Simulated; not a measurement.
# Ge12Co4, r2SCAN: a self-consistent calculation at fixed positions

Program: an electronic-structure code (development build), plane waves with its own PAW datasets. The cell is a known structure type with other elements put in, at an estimated volume. It was generated, and needn't be a real material.

## Input

Lengths are in Å, energies in eV and positions fractional. Keys for the starting density, mixing and convergence are left out.

```yaml
crystal:
  lattice:
    - [-4.006211, 4.006211, 4.006211]
    - [4.006211, -4.006211, 4.006211]
    - [4.006211, 4.006211, -4.006211]
  atoms:
    - { symbol: Ge, position: [0.5, 0.157, 0.343] }
    - { symbol: Ge, position: [0.814, 0.157, 0.657] }
    - { symbol: Ge, position: [0.5, 0.843, 0.657] }
    - { symbol: Ge, position: [0.186, 0.843, 0.343] }
    - { symbol: Ge, position: [0.343, 0.5, 0.157] }
    - { symbol: Ge, position: [0.657, 0.814, 0.157] }
    - { symbol: Ge, position: [0.657, 0.5, 0.843] }
    - { symbol: Ge, position: [0.343, 0.186, 0.843] }
    - { symbol: Ge, position: [0.157, 0.343, 0.5] }
    - { symbol: Ge, position: [0.157, 0.657, 0.814] }
    - { symbol: Ge, position: [0.843, 0.657, 0.5] }
    - { symbol: Ge, position: [0.843, 0.343, 0.186] }
    - { symbol: Co, position: [0.5, 0.5, 0.5] }
    - { symbol: Co, position: [0.0, 0.0, 0.5] }
    - { symbol: Co, position: [0.5, 0.0, 0.0] }
    - { symbol: Co, position: [0.0, 0.5, 0.0] }
kpoints:
  mp_grid: { grid: [3, 3, 3], shift: [0.5, 0.5, 0.5] }
magnetization:
  spin_polarized: false
scf:
  occupations: { method: fermi_dirac }
  lower_state_search: "off"
hamiltonian:
  pseudopotentials: { kind: paw }
  xc: r2scan
basis:
  ecutwfc: 500
```

## Result

- Free energy: -72155.2666 eV per cell, -4509.7042 eV per atom (its zero depends on the PAW datasets)
- Energy extrapolated to zero smearing: -72155.0544 eV per cell
- Valence electrons: 236
- k-points at the start of the run: 4
- Spin: not polarised

Electrons near each atom are the smooth valence density's integral over a sphere (radii in Å: Ge 1.40, Co 1.39). The spheres may overlap, only waves up to 11 Å⁻¹ are summed, and the values aren't ionic charges.

| Atom | Electrons |
|---|---|
| Ge 1 | 13.20 |
| Ge 2 | 13.20 |
| Ge 3 | 13.20 |
| Ge 4 | 13.20 |
| Ge 5 | 13.20 |
| Ge 6 | 13.20 |
| Ge 7 | 13.20 |
| Ge 8 | 13.20 |
| Ge 9 | 13.20 |
| Ge 10 | 13.20 |
| Ge 11 | 13.20 |
| Ge 12 | 13.20 |
| Co 13 | 17.54 |
| Co 14 | 17.54 |
| Co 15 | 17.54 |
| Co 16 | 17.54 |

Long-wave Fourier components of the smooth valence density, as its integral over the cell times exp(-iG·r), in electrons:

| h k l | d, Å | Re | Im |
|---|---|---|---|
| 0 0 1 | 5.666 | -15.0 | 0.00 |
| 0 1 0 | 5.666 | -15.0 | 0.00 |
| 0 1 -1 | 5.666 | -15.0 | 0.00 |
| 1 0 0 | 5.666 | -15.0 | 0.00 |
| 1 0 -1 | 5.666 | -15.0 | 0.00 |
| 1 -1 0 | 5.666 | -15.0 | 0.00 |
| 1 1 -1 | 4.006 | -47.7 | 0.00 |
| 1 -1 1 | 4.006 | -47.7 | 0.00 |
| 1 -1 -1 | 4.006 | -47.7 | 0.00 |
| 0 1 1 | 3.271 | -12.3 | 0.00 |
| 0 1 -2 | 3.271 | -12.3 | 0.00 |
| 0 2 -1 | 3.271 | -12.3 | 0.00 |
| 1 0 1 | 3.271 | -12.3 | 0.00 |
| 1 0 -2 | 3.271 | -12.3 | 0.00 |

This state isn't known to be the ground state.
